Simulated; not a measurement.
# S4K2Ti3, PBE: a self-consistent calculation at fixed positions

Program: an electronic-structure code (development build), plane waves with its own PAW datasets. The cell is a known structure type with other elements put in, then strained and with its atoms displaced. It was generated, and needn't be a real material.

## Input

Lengths are in Å, energies in eV and positions fractional. Keys for the starting density, mixing and convergence are left out.

```yaml
crystal:
  lattice:
    - [3.281932, -0.178313, 5.36083]
    - [3.157936, -7.087113, 0.309563]
    - [2.992906, 0.159947, -5.188491]
  atoms:
    - { symbol: S, position: [0.546223, 0.212209, 0.170157] }
    - { symbol: S, position: [0.217476, 0.221501, 0.567357] }
    - { symbol: S, position: [0.444151, 0.750899, 0.786282] }
    - { symbol: S, position: [0.795977, 0.756938, 0.433744] }
    - { symbol: K, position: [0.170141, 0.676831, 0.143313] }
    - { symbol: K, position: [0.816838, 0.334876, 0.801638] }
    - { symbol: Ti, position: [0.492668, 0.001155, 0.485916] }
    - { symbol: Ti, position: [0.006779, 0.991287, 0.485836] }
    - { symbol: Ti, position: [0.55159, 0.988835, 0.003691] }
kpoints:
  mp_grid: { grid: [4, 3, 4], shift: [0.5, 0.5, 0.5] }
magnetization:
  spin_polarized: false
scf:
  occupations: { method: fermi_dirac }
  lower_state_search: "off"
hamiltonian:
  pseudopotentials: { kind: paw }
  xc: pbe
total_charge: 1
basis:
  ecutwfc: 420
```

## Result

- Free energy: -14198.1096 eV per cell, -1577.5677 eV per atom (its zero depends on the PAW datasets)
- Energy extrapolated to zero smearing: -14198.0051 eV per cell
- Valence electrons: 77
- k-points at the start of the run: 24
- Spin: not polarised

Electrons near each atom are the smooth valence density's integral over a sphere (radii in Å: S 1.32, K 1.40, Ti 1.40). The spheres may overlap, only waves up to 11 Å⁻¹ are summed, and the values aren't ionic charges.

| Atom | Electrons |
|---|---|
| S 1 | 5.51 |
| S 2 | 5.39 |
| S 3 | 5.32 |
| S 4 | 5.36 |
| K 5 | 7.80 |
| K 6 | 7.79 |
| Ti 7 | 10.80 |
| Ti 8 | 10.84 |
| Ti 9 | 11.23 |

Long-wave Fourier components of the smooth valence density, as its integral over the cell times exp(-iG·r), in electrons:

| h k l | d, Å | Re | Im |
|---|---|---|---|
| 0 1 0 | 7.067 | 27.1 | 1.80 |
| 1 0 -1 | 5.261 | -6.99 | 2.85 |
| 1 1 0 | 5.205 | -8.22 | 2.31 |
| 1 0 0 | 5.079 | -9.45 | 2.18 |
| 0 0 1 | 4.977 | -8.07 | -0.30 |
| 0 1 1 | 4.884 | -6.91 | -2.51 |
| 1 1 -1 | 4.354 | -15.5 | 3.43 |
| 1 -1 -1 | 4.097 | -15.7 | 4.69 |
| 1 2 0 | 3.649 | -16.3 | 3.80 |
| 0 1 -1 | 3.561 | -16.2 | 3.84 |
| 0 2 0 | 3.534 | 5.39 | -0.03 |
| 1 -1 0 | 3.521 | -15.3 | 0.57 |
| 0 2 1 | 3.460 | -16.2 | -2.92 |
| 1 1 1 | 3.134 | 14.2 | 5.77 |

This state isn't known to be the ground state.
